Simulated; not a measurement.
# Hg2Sn4S8, a composed functional: a self-consistent calculation at fixed positions

Program: an electronic-structure code (development build), plane waves with its own PAW datasets. The cell is a known structure type with other elements put in, at an estimated volume. It was generated, and needn't be a real material.

## Input

Lengths are in Å, energies in eV and positions fractional. Keys for the starting density, mixing and convergence are left out.

```yaml
crystal:
  lattice:
    - [0.0, 5.345613, 5.345613]
    - [5.345613, 0.0, 5.345613]
    - [5.345613, 5.345613, 0.0]
  atoms:
    - { symbol: Hg, position: [0.0, 0.0, 0.0] }
    - { symbol: Hg, position: [0.25, 0.25, 0.25] }
    - { symbol: Sn, position: [0.625, 0.625, 0.625] }
    - { symbol: Sn, position: [0.125, 0.625, 0.625] }
    - { symbol: Sn, position: [0.625, 0.625, 0.125] }
    - { symbol: Sn, position: [0.625, 0.125, 0.625] }
    - { symbol: S, position: [0.388, 0.388, 0.388] }
    - { symbol: S, position: [0.414, 0.862, 0.862] }
    - { symbol: S, position: [0.388, 0.388, 0.836] }
    - { symbol: S, position: [0.862, 0.414, 0.862] }
    - { symbol: S, position: [0.836, 0.388, 0.388] }
    - { symbol: S, position: [0.862, 0.862, 0.862] }
    - { symbol: S, position: [0.388, 0.836, 0.388] }
    - { symbol: S, position: [0.862, 0.862, 0.414] }
kpoints:
  mp_grid: { grid: [3, 3, 3], shift: [0.0, 0.0, 0.0] }
magnetization:
  spin_polarized: false
scf:
  occupations: { method: fermi_dirac }
  lower_state_search: "off"
hamiltonian:
  pseudopotentials: { kind: paw }
  xc: { exchange: r2scan, correlation: pbe }
basis:
  ecutwfc: 500
```

## Result

- Free energy: -59055.0190 eV per cell, -4218.2156 eV per atom (its zero depends on the PAW datasets)
- Energy extrapolated to zero smearing: -59054.8941 eV per cell
- Valence electrons: 144
- k-points at the start of the run: 4
- Spin: not polarised

Electrons near each atom are the smooth valence density's integral over a sphere (radii in Å: Hg 1.40, Sn 1.40, S 1.32). The spheres may overlap, only waves up to 11 Å⁻¹ are summed, and the values aren't ionic charges.

| Atom | Electrons |
|---|---|
| Hg 1 | 18.57 |
| Hg 2 | 18.57 |
| Sn 3 | 12.33 |
| Sn 4 | 12.33 |
| Sn 5 | 12.33 |
| Sn 6 | 12.33 |
| S 7 | 5.50 |
| S 8 | 5.50 |
| S 9 | 5.50 |
| S 10 | 5.50 |
| S 11 | 5.50 |
| S 12 | 5.50 |
| S 13 | 5.50 |
| S 14 | 5.50 |

Long-wave Fourier components of the smooth valence density, as its integral over the cell times exp(-iG·r), in electrons:

| h k l | d, Å | Re | Im |
|---|---|---|---|
| 0 0 1 | 6.173 | -2.61 | 2.61 |
| 0 1 0 | 6.173 | -2.61 | 2.61 |
| 1 0 0 | 6.173 | -2.61 | 2.61 |
| 1 1 1 | 6.173 | -2.61 | -2.61 |
| 0 1 -1 | 3.780 | 30.0 | 0.00 |
| 1 0 -1 | 3.780 | 30.0 | 0.00 |
| 1 1 2 | 3.780 | 30.0 | 0.00 |
| 1 -1 0 | 3.780 | 30.0 | 0.00 |
| 1 2 1 | 3.780 | 30.0 | 0.00 |
| 2 1 1 | 3.780 | 30.0 | 0.00 |
| 0 1 2 | 3.224 | 24.6 | 24.6 |
| 0 2 1 | 3.224 | 24.6 | 24.6 |
| 1 0 2 | 3.224 | 24.6 | 24.6 |
| 1 1 -1 | 3.224 | 24.6 | -24.6 |

This state isn't known to be the ground state.
